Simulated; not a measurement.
# SrInHSi, r2SCAN: a self-consistent calculation at fixed positions

Program: an electronic-structure code (development build), plane waves with its own PAW datasets. The cell is a known structure type with other elements put in, at an estimated volume, with no exact symmetry. It was generated, and needn't be a real material.

## Input

Lengths are in Å, energies in eV and positions fractional. Keys for the starting density, mixing and convergence are left out.

```yaml
crystal:
  lattice:
    - [2.10638134, 3.78202351, -0.01409002]
    - [-2.27590001, 3.87989442, -0.04629954]
    - [0.03847198, -0.04164583, 5.28025449]
  atoms:
    - { symbol: Sr, position: [0.995357, 0.00902, 0.984896] }
    - { symbol: In, position: [0.668753, 0.674582, 0.537278] }
    - { symbol: H, position: [0.677526, 0.674722, 0.902272] }
    - { symbol: Si, position: [0.329315, 0.334707, 0.449101] }
kpoints:
  mp_grid: { grid: [5, 5, 4], shift: [0.5, 0.5, 0.0] }
magnetization:
  spin_polarized: false
scf:
  occupations: { method: fermi_dirac }
  lower_state_search: "off"
hamiltonian:
  pseudopotentials: { kind: paw }
  xc: r2scan
basis:
  ecutwfc: 500
```

## Result

- Free energy: -9823.4603 eV per cell, -2455.8651 eV per atom (its zero depends on the PAW datasets)
- Energy extrapolated to zero smearing: -9823.4602 eV per cell
- Valence electrons: 28
- k-points at the start of the run: 51
- Spin: not polarised

Electrons near each atom are the smooth valence density's integral over a sphere (radii in Å: Sr 1.40, In 1.40, H 0.66, Si 1.40). The spheres may overlap, only waves up to 11 Å⁻¹ are summed, and the values aren't ionic charges.

| Atom | Electrons |
|---|---|
| Sr 1 | 7.97 |
| In 2 | 11.66 |
| H 3 | 0.67 |
| Si 4 | 3.29 |

Long-wave Fourier components of the smooth valence density, as its integral over the cell times exp(-iG·r), in electrons:

| h k l | d, Å | Re | Im |
|---|---|---|---|
| 0 0 1 | 5.279 | -4.89 | 2.80 |
| 0 1 0 | 3.876 | 0.31 | 6.84 |
| 1 1 0 | 3.828 | -0.71 | -6.73 |
| 1 0 0 | 3.730 | 0.07 | 7.07 |
| 0 1 -1 | 3.155 | 11.0 | -5.15 |
| 1 1 -1 | 3.122 | 6.98 | 5.32 |
| 0 1 1 | 3.094 | 6.15 | -5.83 |
| 1 1 1 | 3.077 | 11.2 | 4.09 |
| 1 0 1 | 3.053 | 6.26 | -5.31 |
| 1 0 -1 | 3.040 | 10.8 | -4.43 |
| 0 0 2 | 2.640 | 10.5 | -1.30 |
| 1 2 0 | 2.248 | 9.27 | -0.98 |
| 0 1 -2 | 2.203 | -1.27 | 2.88 |
| 1 -1 0 | 2.189 | 8.84 | 0.45 |

This state isn't known to be the ground state.
